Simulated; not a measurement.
# O6Co2ReSr2Cl2H6, a composed functional: a self-consistent calculation at fixed positions

Program: an electronic-structure code (development build), plane waves with its own PAW datasets. The cell is a stack of two films. It was generated, and needn't be a real material.

## Input

Lengths are in Å, energies in eV and positions fractional. Keys for the starting density, mixing and convergence are left out.

```yaml
crystal:
  lattice:
    - [5.689862, 0.000536, 0.016052]
    - [-0.455812, -5.667266, -0.004134]
    - [0.02287, 0.004087, 8.0572]
  atoms:
    - { symbol: O, position: [0.514586, 0.774589, 0.380652], spin: 0.0 }
    - { symbol: O, position: [0.994795, 0.838193, 0.381241], spin: 0.0 }
    - { symbol: O, position: [0.928316, 0.323387, 0.380074], spin: 0.0 }
    - { symbol: O, position: [0.447419, 0.261592, 0.381579], spin: 0.0 }
    - { symbol: Co, position: [0.216556, 0.551282, 0.377826], spin: 3.0 }
    - { symbol: Re, position: [0.719007, 0.053981, 0.385661], spin: -2.0 }
    - { symbol: Sr, position: [0.218122, 0.055238, 0.131105], spin: 0.0 }
    - { symbol: Sr, position: [0.717152, 0.548204, 0.133036], spin: 0.0 }
    - { symbol: O, position: [0.215529, 0.558442, 0.120311], spin: 0.0 }
    - { symbol: O, position: [0.717494, 0.053453, 0.137045], spin: 0.0 }
    - { symbol: Co, position: [0.911745, 0.160463, 0.909446], spin: 3.0 }
    - { symbol: Cl, position: [0.107218, 0.357101, 0.664459], spin: 0.0 }
    - { symbol: Cl, position: [0.644101, 0.890155, 0.715608], spin: 0.0 }
    - { symbol: H, position: [0.671406, 0.396641, 0.910048], spin: 0.0 }
    - { symbol: H, position: [0.144995, 0.919333, 0.910242], spin: 0.0 }
    - { symbol: H, position: [0.654281, 0.519792, 0.830984], spin: 0.0 }
    - { symbol: H, position: [0.474693, 0.342019, 0.5512], spin: 0.0 }
    - { symbol: H, position: [0.093588, 0.724827, 0.550063], spin: 0.0 }
    - { symbol: H, position: [0.276363, 0.900435, 0.828556], spin: 0.0 }
kpoints:
  mp_grid: { grid: [3, 3, 3], shift: [0.5, 0.5, 0.5] }
magnetization:
  spin_polarized: true
scf:
  occupations: { method: fermi_dirac }
hamiltonian:
  pseudopotentials: { kind: paw }
  xc:
    exchange: { pbe: { weight: 1.0, kappa: 0.917, mu: 0.2056 } }
    correlation: pbe
basis:
  ecutwfc: 420
```

## Result

- Free energy: -33815.2413 eV per cell, -1779.7495 eV per atom (its zero depends on the PAW datasets)
- Energy extrapolated to zero smearing: -33815.1506 eV per cell
- Valence electrons: 125
- k-points at the start of the run: 14
- Spin: collinear
- Total spin moment of the cell: about 1.2 μB

Electrons near each atom are the smooth valence density's integral over a sphere (radii in Å: O 0.95, Co 1.39, Re 1.40, Sr 1.40, Cl 1.28, H 0.66). The spheres may overlap, only waves up to 11 Å⁻¹ are summed, and the values aren't ionic charges. The spin moments are the program's own, from other spheres that don't overlap.

| Atom | Electrons | Spin moment, μB |
|---|---|---|
| O 1 | 5.67 | 0.03 |
| O 2 | 5.57 | 0.07 |
| O 3 | 5.70 | 0.02 |
| O 4 | 5.61 | 0.04 |
| Co 5 | 16.54 | 2.13 |
| Re 6 | 14.12 | 0.16 |
| Sr 7 | 8.13 | 0.01 |
| Sr 8 | 8.04 | 0.00 |
| O 9 | 5.50 | 0.13 |
| O 10 | 5.62 | -0.01 |
| Co 11 | 16.21 | -1.58 |
| Cl 12 | 6.18 | 0.00 |
| Cl 13 | 6.15 | -0.03 |
| H 14 | 0.71 | 0.00 |
| H 15 | 0.70 | 0.00 |
| H 16 | 0.60 | 0.00 |
| H 17 | 0.45 | 0.01 |
| H 18 | 0.48 | -0.07 |
| H 19 | 0.57 | 0.00 |

Long-wave Fourier components of the smooth valence density, as its integral over the cell times exp(-iG·r), in electrons:

| h k l | d, Å | Re | Im |
|---|---|---|---|
| 0 0 1 | 8.057 | -9.31 | -33.5 |
| 1 0 0 | 5.671 | 14.2 | 6.47 |
| 0 1 0 | 5.667 | 6.18 | -12.7 |
| 1 0 1 | 4.650 | 2.19 | 14.6 |
| 0 1 -1 | 4.638 | 1.93 | -16.4 |
| 0 1 1 | 4.633 | 15.7 | -2.39 |
| 1 0 -1 | 4.626 | 15.3 | 2.29 |
| 1 -1 0 | 4.180 | -11.1 | 39.0 |
| 0 0 2 | 4.029 | 2.01 | 30.6 |
| 1 1 0 | 3.857 | 9.04 | 14.2 |
| 1 -1 1 | 3.718 | 6.93 | 0.08 |
| 1 -1 -1 | 3.703 | 10.1 | -14.8 |
| 1 1 1 | 3.483 | 30.0 | -24.8 |
| 1 1 -1 | 3.475 | -5.51 | -21.6 |

This state isn't known to be the ground state.
